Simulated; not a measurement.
# Au4Dy2, PBE: a self-consistent calculation at fixed positions

Program: an electronic-structure code (development build), plane waves with its own PAW datasets. The cell is a known structure type with other elements put in, at an estimated volume. It was generated, and needn't be a real material.

## Input

Lengths are in Å, energies in eV and positions fractional. Keys for the starting density, mixing and convergence are left out.

```yaml
crystal:
  lattice:
    - [1.87264429, 5.61793186, -4.55301457]
    - [3.74528757, 0.0, 0.0]
    - [-1.87264429, 1.87264328, 4.55301457]
  atoms:
    - { symbol: Au, position: [0.3335, 0.333, 0.9995], spin: 0.0 }
    - { symbol: Au, position: [0.8335, 0.333, 0.4995], spin: 0.0 }
    - { symbol: Au, position: [0.1665, 0.667, 0.5005], spin: 0.0 }
    - { symbol: Au, position: [0.6665, 0.667, 0.0005], spin: 0.0 }
    - { symbol: Dy, position: [0.0, 0.0, 0.0], spin: 5.0 }
    - { symbol: Dy, position: [0.5, 0.0, 0.5], spin: 5.0 }
kpoints:
  mp_grid: { grid: [3, 5, 4], shift: [0.5, 0.5, 0.0] }
magnetization:
  spin_polarized: true
  magnetic_field: -8.74
scf:
  occupations: { method: fermi_dirac }
hamiltonian:
  pseudopotentials: { kind: paw }
  xc: pbe
basis:
  ecutwfc: 420
```

## Result

- Free energy: -73813.0423 eV per cell, -12302.1737 eV per atom (its zero depends on the PAW datasets)
- Energy extrapolated to zero smearing: -73812.8608 eV per cell
- Valence electrons: 116
- k-points at the start of the run: 31 (the crystal's symmetry wasn't imposed)
- Spin: collinear
- Total spin moment of the cell: about -9.4 μB

Electrons near each atom are the smooth valence density's integral over a sphere (radii in Å: Au 1.40, Dy 1.40). The spheres may overlap, only waves up to 11 Å⁻¹ are summed, and the values aren't ionic charges. The spin moments are the program's own, from other spheres that don't overlap.

| Atom | Electrons | Spin moment, μB |
|---|---|---|
| Au 1 | 17.86 | 0.01 |
| Au 2 | 17.86 | 0.01 |
| Au 3 | 17.86 | 0.01 |
| Au 4 | 17.86 | 0.01 |
| Dy 5 | 17.84 | -4.68 |
| Dy 6 | 17.84 | -4.68 |

Long-wave Fourier components of the smooth valence density, as its integral over the cell times exp(-iG·r), in electrons:

| h k l | d, Å | Re | Im |
|---|---|---|---|
| 1 0 -1 | 4.553 | 0.94 | 0.00 |
| 1 1 -1 | 3.464 | 1.41 | 0.00 |
| 2 0 0 | 3.464 | 1.41 | 0.00 |
| 1 0 1 | 3.464 | 1.41 | 0.00 |
| 0 1 0 | 3.464 | 1.41 | 0.00 |
| 1 -1 1 | 2.648 | 64.2 | 0.00 |
| 2 1 0 | 2.648 | 64.2 | 0.00 |
| 2 1 -2 | 2.358 | 56.5 | 0.00 |
| 3 0 -1 | 2.358 | 56.5 | 0.00 |
| 0 0 2 | 2.358 | 56.5 | 0.00 |
| 1 -1 -1 | 2.358 | 56.5 | 0.00 |
| 3 1 -1 | 2.289 | 2.76 | 0.00 |
| 0 1 -2 | 2.289 | 2.75 | 0.00 |
| 2 -1 0 | 2.289 | 2.75 | 0.00 |

This state isn't known to be the ground state. An open f shell has many self-consistent states, and a run often ends in a higher one.
